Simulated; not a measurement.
# CeTe, PBE with spin-orbit coupling: a self-consistent calculation at fixed positions

Program: an electronic-structure code (development build), plane waves with its own PAW datasets. The cell matches entry 9008617 of the Crystallography Open Database, at 0.974 times its volume per atom.

## Input

Lengths are in Å, energies in eV and positions fractional. Keys for the starting density, mixing and convergence are left out.

```yaml
crystal:
  lattice:
    - [0.0, 3.145415, 3.145415]
    - [3.145415, 0.0, 3.145415]
    - [3.145415, 3.145415, 0.0]
  atoms:
    - { symbol: Ce, position: [0.0, 0.0, 0.0], spin: 1, spin_axis: [0.0, 0.70711, 0.70711] }
    - { symbol: Te, position: [0.5, 0.5, 0.5] }
kpoints:
  mp_grid: { grid: [5, 5, 5], shift: [0.0, 0.0, 0.0] }
magnetization:
  noncollinear: true
  spin_orbit: true
scf:
  occupations: { method: gaussian, width: 0.0175 }
hamiltonian:
  pseudopotentials: { kind: paw_fr }
  xc: pbe
basis:
  ecutwfc: 420
```

## Result

- Free energy: -13566.9305 eV per cell, -6783.4652 eV per atom (its zero depends on the PAW datasets)
- Energy extrapolated to zero smearing: -13566.9292 eV per cell
- Valence electrons: 28
- k-points at the start of the run: 27
- Spin: spinor wavefunctions
- Total spin moment of the cell: about (0.0, 0.6, 0.6) μB

Electrons near each atom are the smooth valence density's integral over a sphere (radii in Å: Ce 1.40, Te 1.40). The spheres may overlap, only waves up to 11 Å⁻¹ are summed, and the values aren't ionic charges. The spin moments are the program's own, under a smooth weight round each atom that overlaps its neighbours', so an atom can show some of a neighbour's spin and they needn't add up to the total.

| Atom | Electrons | Spin moment (x, y, z), μB |
|---|---|---|
| Ce 1 | 9.36 | 0.00, 0.50, 0.50 |
| Te 2 | 14.29 | 0.00, 0.00, 0.00 |

Long-wave Fourier components of the smooth valence density, as its integral over the cell times exp(-iG·r), in electrons:

| h k l | d, Å | Re | Im |
|---|---|---|---|
| 0 0 1 | 3.632 | -4.89 | 0.00 |
| 0 1 0 | 3.632 | -4.89 | 0.00 |
| 1 0 0 | 3.632 | -4.89 | 0.00 |
| 1 1 1 | 3.632 | -4.89 | 0.00 |
| 0 1 1 | 3.145 | 14.7 | 0.00 |
| 1 0 1 | 3.145 | 14.7 | 0.00 |
| 1 1 0 | 3.145 | 14.7 | 0.00 |
| 1 1 2 | 2.224 | 9.20 | 0.00 |
| 1 2 1 | 2.224 | 9.20 | 0.00 |
| 1 -1 0 | 2.224 | 9.20 | 0.00 |
| 2 1 1 | 2.224 | 9.20 | 0.00 |
| 0 1 -1 | 2.224 | 9.21 | 0.00 |
| 1 0 -1 | 2.224 | 9.20 | 0.00 |
| 2 2 1 | 1.897 | -4.26 | 0.00 |

A later search on this cell and these settings reached a state 2.4 meV per atom lower, so the state above isn't the ground state. An open f shell has many self-consistent states, and a run often ends in a higher one.
